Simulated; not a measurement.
# HfAg2S2, r2SCAN with spin-orbit coupling: a self-consistent calculation at fixed positions

Program: an electronic-structure code (development build), plane waves with its own PAW datasets. The cell is a known structure type with other elements put in, at an estimated volume. It was generated, and needn't be a real material.

## Input

Lengths are in Å, energies in eV and positions fractional. Keys for the starting density, mixing and convergence are left out.

```yaml
crystal:
  lattice:
    - [0.0, 3.845495, 0.0]
    - [3.845495, 0.0, 0.0]
    - [1.922748, 1.922748, -6.810684]
  atoms:
    - { symbol: Hf, position: [0.0, 0.0, 0.0] }
    - { symbol: Ag, position: [0.75, 0.25, 0.5] }
    - { symbol: Ag, position: [0.25, 0.75, 0.5] }
    - { symbol: S, position: [0.36, 0.36, 0.28] }
    - { symbol: S, position: [0.64, 0.64, 0.72] }
kpoints:
  mp_grid: { grid: [5, 5, 3], shift: [0.5, 0.5, 0.5] }
magnetization:
  noncollinear: true
  spin_orbit: true
scf:
  occupations: { method: fermi_dirac, width: 0.045 }
hamiltonian:
  pseudopotentials: { kind: paw_fr }
  xc: r2scan
basis:
  ecutwfc: 500
```

## Result

- Free energy: -32708.9569 eV per cell, -6541.7914 eV per atom (its zero depends on the PAW datasets)
- Energy extrapolated to zero smearing: -32708.9459 eV per cell
- Valence electrons: 76
- k-points at the start of the run: 24
- Spin: spinor wavefunctions, with every site's spin moment under 0.01 μB

Electrons near each atom are the smooth valence density's integral over a sphere (radii in Å: Hf 1.40, Ag 1.40, S 1.32). The spheres may overlap, only waves up to 11 Å⁻¹ are summed, and the values aren't ionic charges.

| Atom | Electrons |
|---|---|
| Hf 1 | 23.47 |
| Ag 2 | 18.44 |
| Ag 3 | 18.44 |
| S 4 | 5.48 |
| S 5 | 5.48 |

Long-wave Fourier components of the smooth valence density, as its integral over the cell times exp(-iG·r), in electrons:

| h k l | d, Å | Re | Im |
|---|---|---|---|
| 0 0 1 | 6.811 | -13.1 | 0.00 |
| 0 1 1 | 3.701 | 14.8 | 0.00 |
| 1 0 1 | 3.701 | 14.8 | 0.00 |
| 0 1 0 | 3.701 | 14.8 | 0.00 |
| 1 0 0 | 3.701 | 14.8 | 0.00 |
| 0 0 2 | 3.405 | 40.2 | 0.00 |
| 0 1 2 | 2.934 | 21.4 | 0.00 |
| 1 0 2 | 2.934 | 21.4 | 0.00 |
| 0 1 -1 | 2.934 | 21.4 | 0.00 |
| 1 0 -1 | 2.934 | 21.4 | 0.00 |
| 1 1 1 | 2.719 | -3.06 | 0.00 |
| 1 -1 0 | 2.719 | -3.06 | 0.00 |
| 1 -1 1 | 2.525 | 36.5 | 0.00 |
| 1 -1 -1 | 2.525 | 36.5 | 0.00 |

A later search on this cell and these settings reached a state 26 meV per atom lower, so the state above isn't the ground state.
